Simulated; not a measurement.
# Ho2Rh6B2, PBE: a self-consistent calculation at fixed positions

Program: an electronic-structure code (development build), plane waves with its own PAW datasets. The cell is disordered. It was generated, and needn't be a real material.

## Input

Lengths are in Å, energies in eV and positions fractional. Keys for the starting density, mixing and convergence are left out.

```yaml
crystal:
  lattice:
    - [6.36674, 1.1172, -0.176769]
    - [0.284958, 5.345967, -0.364621]
    - [0.498228, -0.802629, 4.781798]
  atoms:
    - { symbol: Ho, position: [0.553985, 0.26267, 0.435659] }
    - { symbol: Ho, position: [0.847793, 0.501893, 0.106261] }
    - { symbol: Rh, position: [0.187169, 0.124481, 0.22604] }
    - { symbol: Rh, position: [0.963038, 0.911203, 0.498044] }
    - { symbol: Rh, position: [0.655002, 0.002552, 0.865576] }
    - { symbol: Rh, position: [0.293552, 0.010599, 0.69894] }
    - { symbol: Rh, position: [0.298425, 0.63809, 0.198003] }
    - { symbol: Rh, position: [0.158597, 0.559433, 0.72115] }
    - { symbol: B, position: [0.475588, 0.666143, 0.821442] }
    - { symbol: B, position: [0.950856, 0.917258, 0.056075] }
kpoints:
  mp_grid: { grid: [3, 4, 4], shift: [0.0, 0.5, 0.5] }
magnetization:
  spin_polarized: false
scf:
  occupations: { method: fermi_dirac }
  lower_state_search: "off"
hamiltonian:
  pseudopotentials: { kind: paw }
  xc: pbe
basis:
  ecutwfc: 420
```

## Result

- Free energy: -61363.1035 eV per cell, -6136.3103 eV per atom (its zero depends on the PAW datasets)
- Energy extrapolated to zero smearing: -61362.3711 eV per cell
- Valence electrons: 150
- k-points at the start of the run: 24
- Spin: not polarised

Electrons near each atom are the smooth valence density's integral over a sphere (radii in Å: Ho 1.40, Rh 1.40, B 1.15). The spheres may overlap, only waves up to 11 Å⁻¹ are summed, and the values aren't ionic charges.

| Atom | Electrons |
|---|---|
| Ho 1 | 19.24 |
| Ho 2 | 19.04 |
| Rh 3 | 16.50 |
| Rh 4 | 16.62 |
| Rh 5 | 16.44 |
| Rh 6 | 16.52 |
| Rh 7 | 16.45 |
| Rh 8 | 16.43 |
| B 9 | 2.74 |
| B 10 | 2.86 |

Long-wave Fourier components of the smooth valence density, as its integral over the cell times exp(-iG·r), in electrons:

| h k l | d, Å | Re | Im |
|---|---|---|---|
| 1 0 0 | 6.266 | 4.72 | -18.0 |
| 0 1 0 | 5.071 | 10.2 | -1.77 |
| 0 0 1 | 4.724 | -4.29 | -5.89 |
| 1 1 0 | 4.515 | 1.95 | 16.1 |
| 1 0 1 | 3.971 | 5.54 | 4.66 |
| 0 1 -1 | 3.969 | -5.30 | -7.04 |
| 1 0 -1 | 3.601 | 2.19 | 14.6 |
| 1 -1 0 | 3.543 | -13.1 | -18.7 |
| 1 1 -1 | 3.524 | -3.90 | -8.43 |
| 1 -1 1 | 3.204 | -26.4 | 3.80 |
| 2 0 0 | 3.133 | -16.2 | -5.48 |
| 0 1 1 | 3.103 | -22.8 | 24.5 |
| 1 1 1 | 3.054 | -31.6 | -32.6 |
| 2 1 0 | 3.013 | -14.9 | -18.5 |

This state isn't known to be the ground state.
